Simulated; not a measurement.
# F4Cl4Sn4, a composed functional: a self-consistent calculation at fixed positions

Program: an electronic-structure code (development build), plane waves with its own PAW datasets. The cell is strained, with displaced atoms. It was generated, and needn't be a real material.

## Input

Lengths are in Å, energies in eV and positions fractional. Keys for the starting density, mixing and convergence are left out.

```yaml
crystal:
  lattice:
    - [6.021635, 0.083301, -0.051019]
    - [0.059355, 4.338372, -0.130937]
    - [-0.084415, -0.304049, 10.326406]
  atoms:
    - { symbol: F, position: [0.412338, 0.267178, 0.531692] }
    - { symbol: F, position: [0.104343, 0.761007, 0.01886] }
    - { symbol: F, position: [0.910907, 0.287244, 0.959842] }
    - { symbol: F, position: [0.619961, 0.74145, 0.488267] }
    - { symbol: Cl, position: [0.403172, 0.246324, 0.868004] }
    - { symbol: Cl, position: [0.129669, 0.721387, 0.369296] }
    - { symbol: Cl, position: [0.904913, 0.274702, 0.645797] }
    - { symbol: Cl, position: [0.623761, 0.725537, 0.130985] }
    - { symbol: Sn, position: [0.214001, 0.2685, 0.077497] }
    - { symbol: Sn, position: [0.279433, 0.752271, 0.57905] }
    - { symbol: Sn, position: [0.709088, 0.252054, 0.404611] }
    - { symbol: Sn, position: [0.80411, 0.736695, 0.907625] }
kpoints:
  mp_grid: { grid: [3, 4, 2], shift: [0.5, 0.0, 0.0] }
magnetization:
  spin_polarized: false
scf:
  occupations: { method: fermi_dirac }
  lower_state_search: "off"
hamiltonian:
  pseudopotentials: { kind: paw }
  xc: { exchange: r2scan, correlation: pbesol }
basis:
  ecutwfc: 500
```

## Result

- Free energy: -31791.7419 eV per cell, -2649.3118 eV per atom (its zero depends on the PAW datasets)
- Energy extrapolated to zero smearing: -31791.7419 eV per cell
- Valence electrons: 112
- k-points at the start of the run: 14
- Spin: not polarised

Electrons near each atom are the smooth valence density's integral over a sphere (radii in Å: F 0.96, Cl 1.28, Sn 1.40). The spheres may overlap, only waves up to 11 Å⁻¹ are summed, and the values aren't ionic charges.

| Atom | Electrons |
|---|---|
| F 1 | 6.76 |
| F 2 | 6.78 |
| F 3 | 6.79 |
| F 4 | 6.74 |
| Cl 5 | 6.26 |
| Cl 6 | 6.31 |
| Cl 7 | 6.21 |
| Cl 8 | 6.24 |
| Sn 9 | 12.01 |
| Sn 10 | 12.06 |
| Sn 11 | 11.87 |
| Sn 12 | 12.05 |

Long-wave Fourier components of the smooth valence density, as its integral over the cell times exp(-iG·r), in electrons:

| h k l | d, Å | Re | Im |
|---|---|---|---|
| 0 0 1 | 10.312 | 0.51 | 2.19 |
| 1 0 0 | 6.019 | 1.62 | -0.23 |
| 1 0 -1 | 5.234 | 18.7 | -2.28 |
| 1 0 1 | 5.164 | 18.4 | 1.53 |
| 0 0 2 | 5.156 | 42.0 | 2.06 |
| 0 1 0 | 4.332 | -6.33 | 0.20 |
| 0 1 -1 | 4.081 | 1.11 | -1.61 |
| 1 0 -2 | 3.946 | 25.3 | -5.53 |
| 0 1 1 | 3.912 | -3.33 | -0.77 |
| 1 0 2 | 3.886 | -25.2 | -1.44 |
| 1 1 0 | 3.561 | -1.36 | 0.88 |
| 1 -1 0 | 3.472 | -1.09 | -3.03 |
| 0 0 3 | 3.437 | 0.45 | 3.09 |
| 1 1 -1 | 3.428 | -25.5 | 0.95 |

This state isn't known to be the ground state.
